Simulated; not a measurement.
# Mg2Gd2, PBE: a self-consistent calculation at fixed positions

Program: an electronic-structure code (development build), plane waves with its own PAW datasets. The cell is a known structure type with other elements put in, at an estimated volume. It was generated, and needn't be a real material.

## Input

Lengths are in Å, energies in eV and positions fractional. Keys for the starting density, mixing and convergence are left out.

```yaml
crystal:
  lattice:
    - [2.63708103, 5.27416206, 2.63708103]
    - [2.63708103, 0.0, 2.63708103]
    - [-2.63708103, 0.0, 2.63708103]
  atoms:
    - { symbol: Mg, position: [0.0, 0.0, 0.0] }
    - { symbol: Mg, position: [0.5, 0.0, 0.5] }
    - { symbol: Gd, position: [0.0, 0.5, 0.5] }
    - { symbol: Gd, position: [0.5, 0.5, 0.0] }
kpoints:
  mp_grid: { grid: [4, 6, 5], shift: [0.5, 0.0, 0.0] }
magnetization:
  spin_polarized: false
scf:
  occupations: { method: fermi_dirac }
hamiltonian:
  pseudopotentials: { kind: paw }
  xc: pbe
basis:
  ecutwfc: 420
```

## Result

- Free energy: -22491.7411 eV per cell, -5622.9353 eV per atom (its zero depends on the PAW datasets)
- Energy extrapolated to zero smearing: -22491.0347 eV per cell
- Valence electrons: 56
- k-points at the start of the run: 36
- Spin: not polarised

Electrons near each atom are the smooth valence density's integral over a sphere (radii in Å: Mg 1.40, Gd 1.40). The spheres may overlap, only waves up to 11 Å⁻¹ are summed, and the values aren't ionic charges.

| Atom | Electrons |
|---|---|
| Mg 1 | 9.60 |
| Mg 2 | 9.60 |
| Gd 3 | 16.27 |
| Gd 4 | 16.27 |

Long-wave Fourier components of the smooth valence density, as its integral over the cell times exp(-iG·r), in electrons:

| h k l | d, Å | Re | Im |
|---|---|---|---|
| 0 1 0 | 3.045 | -7.05 | 0.00 |
| 1 0 1 | 3.045 | -7.04 | 0.00 |
| 1 0 -1 | 3.045 | -7.04 | 0.00 |
| 2 1 0 | 3.045 | -7.04 | 0.00 |
| 1 1 1 | 2.637 | 31.8 | 0.00 |
| 1 1 -1 | 2.637 | 31.8 | 0.00 |
| 2 0 0 | 2.637 | 31.8 | 0.00 |
| 3 1 1 | 1.865 | 22.7 | 0.00 |
| 3 1 -1 | 1.865 | 22.7 | 0.00 |
| 0 0 2 | 1.865 | 22.7 | 0.00 |
| 1 -1 1 | 1.865 | 22.7 | 0.00 |
| 1 -1 -1 | 1.865 | 22.7 | 0.00 |
| 2 2 0 | 1.865 | 22.7 | 0.00 |
| 0 1 2 | 1.590 | 1.22 | 0.00 |

This state isn't known to be the ground state.
